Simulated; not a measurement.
# Co4Zn4As4, PBE: a self-consistent calculation at fixed positions

Program: an electronic-structure code (development build), plane waves with its own PAW datasets. The cell is a known structure type with other elements put in, then strained and with its atoms displaced. It was generated, and needn't be a real material.

## Input

Lengths are in Å, energies in eV and positions fractional. Keys for the starting density, mixing and convergence are left out.

```yaml
crystal:
  lattice:
    - [6.02373, 0.127822, 0.179547]
    - [0.080909, 3.705265, -0.022523]
    - [0.213254, -0.042262, 7.121218]
  atoms:
    - { symbol: Co, position: [0.856082, 0.242117, 0.085072] }
    - { symbol: Co, position: [0.615864, 0.754027, 0.559958] }
    - { symbol: Co, position: [0.351985, 0.192641, 0.456038] }
    - { symbol: Co, position: [0.155859, 0.746441, 0.957274] }
    - { symbol: Zn, position: [0.979104, 0.277194, 0.675901] }
    - { symbol: Zn, position: [0.519837, 0.742149, 0.180511] }
    - { symbol: Zn, position: [0.479436, 0.223645, 0.821053] }
    - { symbol: Zn, position: [0.03618, 0.737195, 0.317465] }
    - { symbol: As, position: [0.245003, 0.234118, 0.119018] }
    - { symbol: As, position: [0.259161, 0.725692, 0.62794] }
    - { symbol: As, position: [0.759699, 0.260022, 0.371248] }
    - { symbol: As, position: [0.746139, 0.714141, 0.885858] }
kpoints:
  mp_grid: { grid: [3, 5, 3], shift: [0.0, 0.0, 0.5] }
magnetization:
  spin_polarized: false
scf:
  occupations: { method: fermi_dirac }
  lower_state_search: "off"
hamiltonian:
  pseudopotentials: { kind: paw }
  xc: pbe
basis:
  ecutwfc: 420
```

## Result

- Free energy: -53203.7363 eV per cell, -4433.6447 eV per atom (its zero depends on the PAW datasets)
- Energy extrapolated to zero smearing: -53203.6011 eV per cell
- Valence electrons: 176
- k-points at the start of the run: 23
- Spin: not polarised

Electrons near each atom are the smooth valence density's integral over a sphere (radii in Å: Co 1.39, Zn 1.40, As 1.40). The spheres may overlap, only waves up to 11 Å⁻¹ are summed, and the values aren't ionic charges.

| Atom | Electrons |
|---|---|
| Co 1 | 17.24 |
| Co 2 | 17.12 |
| Co 3 | 17.12 |
| Co 4 | 17.09 |
| Zn 5 | 11.44 |
| Zn 6 | 11.48 |
| Zn 7 | 11.51 |
| Zn 8 | 11.51 |
| As 9 | 14.66 |
| As 10 | 14.76 |
| As 11 | 14.69 |
| As 12 | 14.44 |

Long-wave Fourier components of the smooth valence density, as its integral over the cell times exp(-iG·r), in electrons:

| h k l | d, Å | Re | Im |
|---|---|---|---|
| 0 0 1 | 7.111 | 0.27 | -3.00 |
| 1 0 0 | 6.011 | -2.70 | -3.89 |
| 1 0 1 | 4.733 | 20.5 | -4.65 |
| 1 0 -1 | 4.461 | 14.9 | 6.65 |
| 0 1 0 | 3.703 | 0.56 | 0.80 |
| 0 0 2 | 3.556 | 18.2 | -7.68 |
| 0 1 -1 | 3.303 | 13.6 | 4.89 |
| 0 1 1 | 3.265 | -18.6 | -2.15 |
| 1 1 0 | 3.216 | -2.13 | -10.7 |
| 1 0 2 | 3.144 | -14.8 | -6.61 |
| 1 -1 0 | 3.093 | -9.30 | -0.25 |
| 2 0 0 | 3.006 | -18.0 | -0.03 |
| 1 0 -2 | 2.983 | 7.44 | -4.88 |
| 1 1 1 | 2.952 | 6.54 | -1.46 |

This state isn't known to be the ground state.
